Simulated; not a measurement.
# Mg2Cl3Br, PBE: a self-consistent calculation at fixed positions

Program: an electronic-structure code (development build), plane waves with its own PAW datasets. The cell is a crystal's, with a point defect. It was generated, and needn't be a real material.

## Input

Lengths are in Å, energies in eV and positions fractional. Keys for the starting density, mixing and convergence are left out.

```yaml
crystal:
  lattice:
    - [5.513583, 3.184166, 0.002696]
    - [-1.836223, 3.181329, -0.000551]
    - [3.677244, 0.001853, 5.296072]
  atoms:
    - { symbol: Mg, position: [0.999257, 0.876621, 0.954998] }
    - { symbol: Mg, position: [0.527169, 0.498002, 0.925538] }
    - { symbol: Cl, position: [0.291271, 0.333172, 0.649588] }
    - { symbol: Cl, position: [0.760699, 0.785078, 0.751482] }
    - { symbol: Cl, position: [0.217517, 0.116006, 0.190177] }
    - { symbol: Br, position: [0.686968, 0.687209, 0.305562] }
kpoints:
  mp_grid: { grid: [4, 5, 4], shift: [0.5, 0.0, 0.0] }
magnetization:
  spin_polarized: false
scf:
  occupations: { method: fermi_dirac, width: 0.0512 }
  lower_state_search: "off"
hamiltonian:
  pseudopotentials: { kind: paw }
  xc: pbe
basis:
  ecutwfc: 420
```

## Result

- Free energy: -9876.7474 eV per cell, -1646.1246 eV per atom (its zero depends on the PAW datasets)
- Energy extrapolated to zero smearing: -9876.7474 eV per cell
- Valence electrons: 48
- k-points at the start of the run: 40
- Spin: not polarised

Electrons near each atom are the smooth valence density's integral over a sphere (radii in Å: Mg 1.40, Cl 1.28, Br 1.40). The spheres may overlap, only waves up to 11 Å⁻¹ are summed, and the values aren't ionic charges.

| Atom | Electrons |
|---|---|
| Mg 1 | 9.11 |
| Mg 2 | 9.55 |
| Cl 3 | 6.27 |
| Cl 4 | 6.49 |
| Cl 5 | 6.27 |
| Br 6 | 6.18 |

Long-wave Fourier components of the smooth valence density, as its integral over the cell times exp(-iG·r), in electrons:

| h k l | d, Å | Re | Im |
|---|---|---|---|
| 1 0 1 | 5.459 | 0.36 | -0.43 |
| 1 0 0 | 5.455 | -1.85 | 1.01 |
| 0 0 1 | 5.294 | 12.8 | 6.06 |
| 0 1 -1 | 3.471 | 3.43 | 9.39 |
| 0 1 0 | 3.470 | -1.63 | 6.30 |
| 2 0 1 | 3.183 | 9.92 | 0.96 |
| 1 1 0 | 3.182 | 1.56 | 2.09 |
| 1 -1 1 | 3.181 | 7.68 | -1.88 |
| 1 0 2 | 3.088 | -6.46 | -3.62 |
| 1 0 -1 | 3.086 | 3.68 | 2.31 |
| 2 0 2 | 2.729 | 20.2 | 12.1 |
| 1 -1 2 | 2.728 | 3.45 | 0.93 |
| 1 1 1 | 2.728 | 4.20 | 4.53 |
| 2 0 0 | 2.727 | 2.87 | -3.22 |

This state isn't known to be the ground state.
